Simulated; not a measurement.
# Pd5Ba, r2SCAN: a self-consistent calculation at fixed positions

Program: an electronic-structure code (development build), plane waves with its own PAW datasets. The cell is a known structure type with other elements put in, at an estimated volume. It was generated, and needn't be a real material.

## Input

Lengths are in Å, energies in eV and positions fractional. Keys for the starting density, mixing and convergence are left out.

```yaml
crystal:
  lattice:
    - [2.720437, 4.711931, 0.0]
    - [-2.720437, 4.711931, 0.0]
    - [0.0, 0.0, 4.343138]
  atoms:
    - { symbol: Pd, position: [0.3333, 0.3334, 0.0] }
    - { symbol: Pd, position: [0.6666, 0.6667, 0.0] }
    - { symbol: Ba, position: [0.0, 0.0, 0.0] }
    - { symbol: Pd, position: [0.5, 0.5, 0.5] }
    - { symbol: Pd, position: [0.5, 0.0, 0.5] }
    - { symbol: Pd, position: [0.0, 0.5, 0.5] }
kpoints:
  mp_grid: { grid: [4, 4, 4], shift: [0.0, 0.0, 0.0] }
magnetization:
  spin_polarized: false
scf:
  occupations: { method: fermi_dirac }
  lower_state_search: "off"
hamiltonian:
  pseudopotentials: { kind: paw }
  xc: r2scan
basis:
  ecutwfc: 500
```

## Result

- Free energy: -40895.4157 eV per cell, -6815.9026 eV per atom (its zero depends on the PAW datasets)
- Energy extrapolated to zero smearing: -40895.3482 eV per cell
- Valence electrons: 100
- k-points at the start of the run: 21
- Spin: not polarised

Electrons near each atom are the smooth valence density's integral over a sphere (radii in Å: Pd 1.40, Ba 1.40). The spheres may overlap, only waves up to 11 Å⁻¹ are summed, and the values aren't ionic charges.

| Atom | Electrons |
|---|---|
| Pd 1 | 17.39 |
| Pd 2 | 17.39 |
| Ba 3 | 7.45 |
| Pd 4 | 17.41 |
| Pd 5 | 17.40 |
| Pd 6 | 17.40 |

Long-wave Fourier components of the smooth valence density, as its integral over the cell times exp(-iG·r), in electrons:

| h k l | d, Å | Re | Im |
|---|---|---|---|
| 0 1 0 | 4.712 | -23.8 | 0.00 |
| 1 0 0 | 4.712 | -23.8 | 0.00 |
| 1 1 0 | 4.712 | -23.8 | 0.00 |
| 0 0 1 | 4.343 | -8.72 | 0.00 |
| 0 1 1 | 3.193 | 3.79 | 0.00 |
| 0 1 -1 | 3.193 | 3.79 | 0.00 |
| 1 0 1 | 3.193 | 3.79 | 0.00 |
| 1 0 -1 | 3.193 | 3.79 | 0.00 |
| 1 1 1 | 3.193 | 3.80 | 0.00 |
| 1 1 -1 | 3.193 | 3.80 | 0.00 |
| 1 -1 0 | 2.720 | 13.4 | 0.01 |
| 1 2 0 | 2.720 | 13.4 | -0.01 |
| 2 1 0 | 2.720 | 13.4 | 0.01 |
| 0 2 0 | 2.356 | 20.3 | 0.01 |

This state isn't known to be the ground state.
